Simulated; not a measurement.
# F6FeNb, r2SCAN +U: a self-consistent calculation at fixed positions

Program: an electronic-structure code (development build), plane waves with its own PAW datasets. The cell matches entry 1000243 of the Crystallography Open Database, at 1.019 times its volume per atom.

## Input

Lengths are in Å, energies in eV and positions fractional. Keys for the starting density, mixing and convergence are left out.

```yaml
crystal:
  lattice:
    - [2.7270812, 1.57448298, 4.72014832]
    - [-2.7270812, 1.57448298, 4.72014832]
    - [0.0, -3.14896595, 4.72014832]
  atoms:
    - { symbol: F, position: [0.3454, 0.1687, 0.7457] }
    - { symbol: F, position: [0.7457, 0.3454, 0.1687] }
    - { symbol: F, position: [0.1687, 0.7457, 0.3454] }
    - { symbol: F, position: [0.6546, 0.8313, 0.2543] }
    - { symbol: F, position: [0.2543, 0.6546, 0.8313] }
    - { symbol: F, position: [0.8313, 0.2543, 0.6546] }
    - { symbol: Fe, position: [0.0, 0.0, 0.0], spin: 4.0 }
    - { symbol: Nb, position: [0.5, 0.5, 0.5], spin: 1.0 }
kpoints:
  mp_grid: { grid: [4, 4, 4], shift: [0.5, 0.5, 0.5] }
magnetization:
  spin_polarized: true
scf:
  occupations: { method: fermi_dirac }
hamiltonian:
  pseudopotentials: { kind: paw }
  xc: r2scan
  hubbard:
    projectors: all-electron-ortho-atomic
    sites: [{ species: Fe, l: d, u_eff: 6.1 }]
total_charge: -1
basis:
  ecutwfc: 500
```

## Result

- Free energy: -13906.4466 eV per cell, -1738.3058 eV per atom (its zero depends on the PAW datasets)
- Energy extrapolated to zero smearing: -13906.4281 eV per cell
- Valence electrons: 72
- k-points at the start of the run: 32 (the crystal's symmetry wasn't imposed)
- Spin: collinear
- Total spin moment of the cell: about 2.0 μB

Electrons near each atom are the smooth valence density's integral over a sphere (radii in Å: F 0.96, Fe 1.40, Nb 1.40). The spheres may overlap, only waves up to 11 Å⁻¹ are summed, and the values aren't ionic charges. The spin moments are the program's own, from other spheres that don't overlap.

| Atom | Electrons | Spin moment, μB |
|---|---|---|
| F 1 | 6.82 | 0.00 |
| F 2 | 6.82 | -0.03 |
| F 3 | 6.82 | -0.01 |
| F 4 | 6.82 | 0.00 |
| F 5 | 6.82 | -0.03 |
| F 6 | 6.82 | -0.01 |
| Fe 7 | 15.27 | 3.51 |
| Nb 8 | 12.21 | -0.91 |

Eigenvalues of the Hubbard occupation matrices (spin up; spin down):

- Fe 7 3d: 0.99 0.99 1.00 1.00 1.00; 0.03 0.04 0.06 0.08 1.00

Long-wave Fourier components of the smooth valence density, as its integral over the cell times exp(-iG·r), in electrons:

| h k l | d, Å | Re | Im |
|---|---|---|---|
| 1 1 1 | 4.720 | 1.51 | 0.00 |
| 0 0 1 | 4.481 | 2.69 | 0.00 |
| 0 1 0 | 4.481 | 2.63 | 0.00 |
| 1 0 0 | 4.481 | 2.67 | 0.00 |
| 1 1 0 | 3.929 | 29.8 | 0.00 |
| 0 1 1 | 3.929 | 29.8 | 0.00 |
| 1 0 1 | 3.929 | 29.8 | 0.00 |
| 1 1 2 | 2.833 | 9.94 | 0.00 |
| 1 2 1 | 2.833 | 9.99 | 0.00 |
| 2 1 1 | 2.833 | 9.94 | 0.00 |
| 0 1 -1 | 2.727 | 3.74 | 0.00 |
| 1 0 -1 | 2.727 | 3.66 | 0.00 |
| 1 -1 0 | 2.727 | 3.72 | 0.00 |
| 2 2 1 | 2.429 | 4.71 | 0.00 |

This state isn't known to be the ground state.
